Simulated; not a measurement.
# Pb4OF2Cl2, r2SCAN: a self-consistent calculation at fixed positions

Program: an electronic-structure code (development build), plane waves with its own PAW datasets. The cell is a crystal's, with a point defect. It was generated, and needn't be a real material.

## Input

Lengths are in Å, energies in eV and positions fractional. Keys for the starting density, mixing and convergence are left out.

```yaml
crystal:
  lattice:
    - [-5.643274, -0.03306, 0.021796]
    - [-0.03306, -5.676792, 0.053326]
    - [-0.007362, 2.779944, 6.294849]
  atoms:
    - { symbol: Pb, position: [0.780504, 0.905132, 0.294806] }
    - { symbol: Pb, position: [0.225119, 0.402612, 0.292189] }
    - { symbol: Pb, position: [0.787753, 0.612747, 0.705573] }
    - { symbol: Pb, position: [0.219285, 0.096764, 0.716506] }
    - { symbol: O, position: [0.995272, 0.24826, 0.506362] }
    - { symbol: F, position: [0.492344, 0.269744, 0.493345] }
    - { symbol: F, position: [0.516091, 0.748457, 0.491776] }
    - { symbol: Cl, position: [0.763095, 0.250045, 0.980543] }
    - { symbol: Cl, position: [0.227538, 0.790486, 0.026995] }
kpoints:
  mp_grid: { grid: [3, 4, 3], shift: [0.0, 0.0, 0.0] }
magnetization:
  spin_polarized: false
scf:
  occupations: { method: fermi_dirac }
  lower_state_search: "off"
hamiltonian:
  pseudopotentials: { kind: paw }
  xc: r2scan
basis:
  ecutwfc: 500
```

## Result

- Free energy: -52043.7202 eV per cell, -5782.6356 eV per atom (its zero depends on the PAW datasets)
- Energy extrapolated to zero smearing: -52043.7185 eV per cell
- Valence electrons: 90
- k-points at the start of the run: 19
- Spin: not polarised

Electrons near each atom are the smooth valence density's integral over a sphere (radii in Å: Pb 1.40, O 0.95, F 0.96, Cl 1.28). The spheres may overlap, only waves up to 11 Å⁻¹ are summed, and the values aren't ionic charges.

| Atom | Electrons |
|---|---|
| Pb 1 | 11.84 |
| Pb 2 | 11.82 |
| Pb 3 | 11.85 |
| Pb 4 | 11.82 |
| O 5 | 5.66 |
| F 6 | 6.71 |
| F 7 | 6.72 |
| Cl 8 | 6.19 |
| Cl 9 | 6.20 |

Long-wave Fourier components of the smooth valence density, as its integral over the cell times exp(-iG·r), in electrons:

| h k l | d, Å | Re | Im |
|---|---|---|---|
| 0 0 1 | 6.321 | -19.0 | -0.50 |
| 1 0 0 | 5.643 | 2.56 | 0.37 |
| 0 1 0 | 5.214 | 1.38 | -4.83 |
| 0 1 -1 | 5.142 | 1.43 | 3.91 |
| 1 0 1 | 4.225 | 4.85 | 0.35 |
| 1 0 -1 | 4.194 | 7.43 | -2.63 |
| 1 1 0 | 3.856 | -11.8 | -4.61 |
| 1 1 -1 | 3.815 | -13.4 | 4.54 |
| 1 -1 0 | 3.804 | 14.0 | 3.74 |
| 1 -1 1 | 3.787 | 11.9 | -6.33 |
| 0 1 1 | 3.414 | 2.69 | 4.44 |
| 0 1 -2 | 3.354 | -3.21 | -5.40 |
| 0 0 2 | 3.160 | -4.02 | 1.11 |
| 1 1 1 | 2.938 | 33.2 | 2.01 |

This state isn't known to be the ground state.
